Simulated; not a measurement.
# Sn2InO4F3S, r2SCAN: a self-consistent calculation at fixed positions

Program: an electronic-structure code (development build), plane waves with its own PAW datasets. The cell is a crystal's, with a point defect. It was generated, and needn't be a real material.

## Input

Lengths are in Å, energies in eV and positions fractional. Keys for the starting density, mixing and convergence are left out.

```yaml
crystal:
  lattice:
    - [6.10211, 3.646719, 1.629051]
    - [-6.010294, 3.498035, 1.606372]
    - [-0.082856, -7.134106, 1.594349]
  atoms:
    - { symbol: Sn, position: [0.637351, 0.62437, 0.27871] }
    - { symbol: Sn, position: [0.277059, 0.652178, 0.635838] }
    - { symbol: In, position: [0.631581, 0.275917, 0.631487] }
    - { symbol: O, position: [0.177998, 0.181086, 0.991373] }
    - { symbol: O, position: [0.964124, 0.167899, 0.170672] }
    - { symbol: O, position: [0.181938, 0.98453, 0.187495] }
    - { symbol: F, position: [0.387729, 0.498384, 0.8377] }
    - { symbol: F, position: [0.798637, 0.34301, 0.46158] }
    - { symbol: F, position: [0.492335, 0.826942, 0.365908] }
    - { symbol: O, position: [0.655598, 0.660502, 0.653553] }
    - { symbol: S, position: [0.994823, 0.013109, 0.99893] }
kpoints:
  mp_grid: { grid: [4, 4, 4], shift: [0.5, 0.0, 0.5] }
magnetization:
  spin_polarized: false
scf:
  occupations: { method: fermi_dirac }
  lower_state_search: "off"
hamiltonian:
  pseudopotentials: { kind: paw }
  xc: r2scan
basis:
  ecutwfc: 500
```

## Result

- Free energy: -23296.8149 eV per cell, -2117.8923 eV per atom (its zero depends on the PAW datasets)
- Energy extrapolated to zero smearing: -23296.8148 eV per cell
- Valence electrons: 92
- k-points at the start of the run: 32
- Spin: not polarised

Electrons near each atom are the smooth valence density's integral over a sphere (radii in Å: Sn 1.40, In 1.40, O 0.95, F 0.96, S 1.32). The spheres may overlap, only waves up to 11 Å⁻¹ are summed, and the values aren't ionic charges.

| Atom | Electrons |
|---|---|
| Sn 1 | 11.92 |
| Sn 2 | 11.82 |
| In 3 | 11.37 |
| O 4 | 6.04 |
| O 5 | 5.97 |
| O 6 | 5.81 |
| F 7 | 6.69 |
| F 8 | 6.70 |
| F 9 | 6.70 |
| O 10 | 5.70 |
| S 11 | 9.17 |

Long-wave Fourier components of the smooth valence density, as its integral over the cell times exp(-iG·r), in electrons:

| h k l | d, Å | Re | Im |
|---|---|---|---|
| 1 0 -1 | 6.214 | 10.7 | -7.86 |
| 0 1 -1 | 6.084 | 12.4 | 6.06 |
| 1 -1 0 | 6.055 | 11.0 | 7.49 |
| 1 0 0 | 4.408 | -13.9 | 2.74 |
| 0 0 1 | 4.395 | -11.7 | -0.88 |
| 0 1 0 | 4.381 | -10.8 | 1.65 |
| 1 1 -1 | 3.593 | 20.8 | -8.84 |
| 1 -1 -1 | 3.568 | 23.0 | 10.1 |
| 1 1 -2 | 3.568 | -8.66 | 20.1 |
| 2 -1 -1 | 3.551 | -7.52 | -19.0 |
| 1 -1 1 | 3.546 | 21.4 | -7.26 |
| 1 -2 1 | 3.477 | -9.46 | 20.0 |
| 2 0 -1 | 3.116 | 14.1 | 12.4 |
| 2 0 -2 | 3.107 | 10.6 | -4.31 |

This state isn't known to be the ground state.
